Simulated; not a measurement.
# Bi6O9Tl, PBE: a self-consistent calculation at fixed positions

Program: an electronic-structure code (development build), plane waves with its own PAW datasets. The cell is a crystal's, with a point defect. It was generated, and needn't be a real material.

## Input

Lengths are in Å, energies in eV and positions fractional. Keys for the starting density, mixing and convergence are left out.

```yaml
crystal:
  lattice:
    - [0.01287, 3.888542, 0.02258]
    - [7.723751, -1.918738, -0.025175]
    - [1.701506, -0.049237, -9.488871]
  atoms:
    - { symbol: Bi, position: [0.638596, 0.270053, 0.511939] }
    - { symbol: Bi, position: [0.364652, 0.726268, 0.49119] }
    - { symbol: Bi, position: [0.696384, 0.383629, 0.858047] }
    - { symbol: Bi, position: [0.313862, 0.618767, 0.133692] }
    - { symbol: Bi, position: [0.95817, 0.934495, 0.808676] }
    - { symbol: Bi, position: [0.041055, 0.072957, 0.192541] }
    - { symbol: O, position: [0.130007, 0.255985, 0.725632] }
    - { symbol: O, position: [0.879684, 0.743762, 0.280513] }
    - { symbol: O, position: [0.833956, 0.654456, 0.978284] }
    - { symbol: O, position: [0.166052, 0.348018, 0.018613] }
    - { symbol: O, position: [0.770007, 0.585419, 0.619969] }
    - { symbol: O, position: [0.201762, 0.414428, 0.375536] }
    - { symbol: O, position: [0.482808, 0.957935, 0.668055] }
    - { symbol: O, position: [0.510902, 0.035653, 0.33895] }
    - { symbol: O, position: [0.489158, 0.995547, 0.997171] }
    - { symbol: Tl, position: [0.248947, 0.638277, 0.851496] }
kpoints:
  mp_grid: { grid: [5, 3, 2], shift: [0.0, 0.0, 0.0] }
magnetization:
  spin_polarized: false
scf:
  occupations: { method: methfessel_paxton, width: 0.0786 }
  lower_state_search: "off"
hamiltonian:
  pseudopotentials: { kind: paw }
  xc: pbe
basis:
  ecutwfc: 420
```

## Result

- Free energy: -90917.3737 eV per cell, -5682.3359 eV per atom (its zero depends on the PAW datasets)
- Energy extrapolated to zero smearing: -90917.3746 eV per cell
- Valence electrons: 157
- k-points at the start of the run: 16
- Spin: not polarised

Electrons near each atom are the smooth valence density's integral over a sphere (radii in Å: Bi 1.40, O 0.95, Tl 1.40). The spheres may overlap, only waves up to 11 Å⁻¹ are summed, and the values aren't ionic charges.

| Atom | Electrons |
|---|---|
| Bi 1 | 12.42 |
| Bi 2 | 12.44 |
| Bi 3 | 12.66 |
| Bi 4 | 12.55 |
| Bi 5 | 12.63 |
| Bi 6 | 12.49 |
| O 7 | 5.47 |
| O 8 | 5.45 |
| O 9 | 5.68 |
| O 10 | 5.56 |
| O 11 | 5.51 |
| O 12 | 5.47 |
| O 13 | 5.54 |
| O 14 | 5.52 |
| O 15 | 5.40 |
| Tl 16 | 11.74 |

Long-wave Fourier components of the smooth valence density, as its integral over the cell times exp(-iG·r), in electrons:

| h k l | d, Å | Re | Im |
|---|---|---|---|
| 0 0 1 | 9.485 | 8.42 | 10.6 |
| 0 1 0 | 7.606 | -6.59 | 8.80 |
| 0 1 1 | 6.529 | -2.36 | -0.59 |
| 0 1 -1 | 5.476 | -5.17 | 10.3 |
| 0 0 2 | 4.743 | -0.14 | 9.97 |
| 0 1 2 | 4.391 | -17.8 | -6.00 |
| 0 2 0 | 3.803 | -0.48 | -8.73 |
| 1 0 0 | 3.775 | -1.61 | -8.72 |
| 0 2 1 | 3.770 | -0.89 | -5.20 |
| 1 -1 0 | 3.760 | -7.92 | 6.32 |
| 0 1 -2 | 3.736 | -17.2 | 3.91 |
| 1 -1 -1 | 3.563 | -0.46 | 8.26 |
| 1 0 1 | 3.548 | 4.42 | -6.47 |
| 1 0 -1 | 3.468 | 27.6 | -4.81 |

This state isn't known to be the ground state.
